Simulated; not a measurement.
# Br3Se6, r2SCAN: a self-consistent calculation at fixed positions

Program: an electronic-structure code (development build), plane waves with its own PAW datasets. The cell is a known structure type with other elements put in, then strained and with its atoms displaced. It was generated, and needn't be a real material.

## Input

Lengths are in Å, energies in eV and positions fractional. Keys for the starting density, mixing and convergence are left out.

```yaml
crystal:
  lattice:
    - [6.350895, -0.160743, -0.141374]
    - [-3.314655, 5.939653, 0.22306]
    - [-0.156362, 0.194598, 7.533765]
  atoms:
    - { symbol: Br, position: [0.462543, 0.98586, 0.343215] }
    - { symbol: Br, position: [0.993327, 0.463713, 0.688744] }
    - { symbol: Br, position: [0.527183, 0.541723, 0.997426] }
    - { symbol: Se, position: [0.427267, 0.269486, 0.213017] }
    - { symbol: Se, position: [0.743705, 0.149937, 0.5317] }
    - { symbol: Se, position: [0.877173, 0.57571, 0.899372] }
    - { symbol: Se, position: [0.271484, 0.403101, 0.791319] }
    - { symbol: Se, position: [0.162838, 0.734684, 0.446542] }
    - { symbol: Se, position: [0.605668, 0.849024, 0.112366] }
kpoints:
  mp_grid: { grid: [4, 3, 3], shift: [0.0, 0.5, 0.0] }
magnetization:
  spin_polarized: false
scf:
  occupations: { method: fermi_dirac, width: 0.1186 }
  lower_state_search: "off"
hamiltonian:
  pseudopotentials: { kind: paw }
  xc: r2scan
basis:
  ecutwfc: 500
```

## Result

- Free energy: -41227.3082 eV per cell, -4580.8120 eV per atom (its zero depends on the PAW datasets)
- Energy extrapolated to zero smearing: -41227.2236 eV per cell
- Valence electrons: 117
- k-points at the start of the run: 19
- Spin: not polarised

Electrons near each atom are the smooth valence density's integral over a sphere (radii in Å: Br 1.40, Se 1.40). The spheres may overlap, only waves up to 11 Å⁻¹ are summed, and the values aren't ionic charges.

| Atom | Electrons |
|---|---|
| Br 1 | 7.27 |
| Br 2 | 6.93 |
| Br 3 | 7.05 |
| Se 4 | 15.35 |
| Se 5 | 15.43 |
| Se 6 | 15.41 |
| Se 7 | 15.60 |
| Se 8 | 15.65 |
| Se 9 | 15.27 |

Long-wave Fourier components of the smooth valence density, as its integral over the cell times exp(-iG·r), in electrons:

| h k l | d, Å | Re | Im |
|---|---|---|---|
| 0 0 1 | 7.521 | 2.36 | -2.33 |
| 0 1 0 | 5.848 | -15.7 | -0.90 |
| 1 -1 0 | 5.689 | -16.1 | 1.59 |
| 1 0 0 | 5.467 | -13.6 | 0.28 |
| 0 1 1 | 4.733 | -13.0 | -19.6 |
| 1 -1 -1 | 4.677 | 41.0 | -1.57 |
| 0 1 -1 | 4.508 | -23.8 | 33.9 |
| 1 0 -1 | 4.448 | -12.4 | -19.4 |
| 1 -1 1 | 4.409 | 22.3 | -1.30 |
| 1 0 1 | 4.397 | -13.6 | 34.9 |
| 0 0 2 | 3.761 | 4.53 | 4.03 |
| 1 -2 0 | 3.394 | -12.7 | 27.2 |
| 1 1 0 | 3.253 | -15.7 | 25.2 |
| 0 1 2 | 3.238 | 1.86 | 1.34 |

This state isn't known to be the ground state.
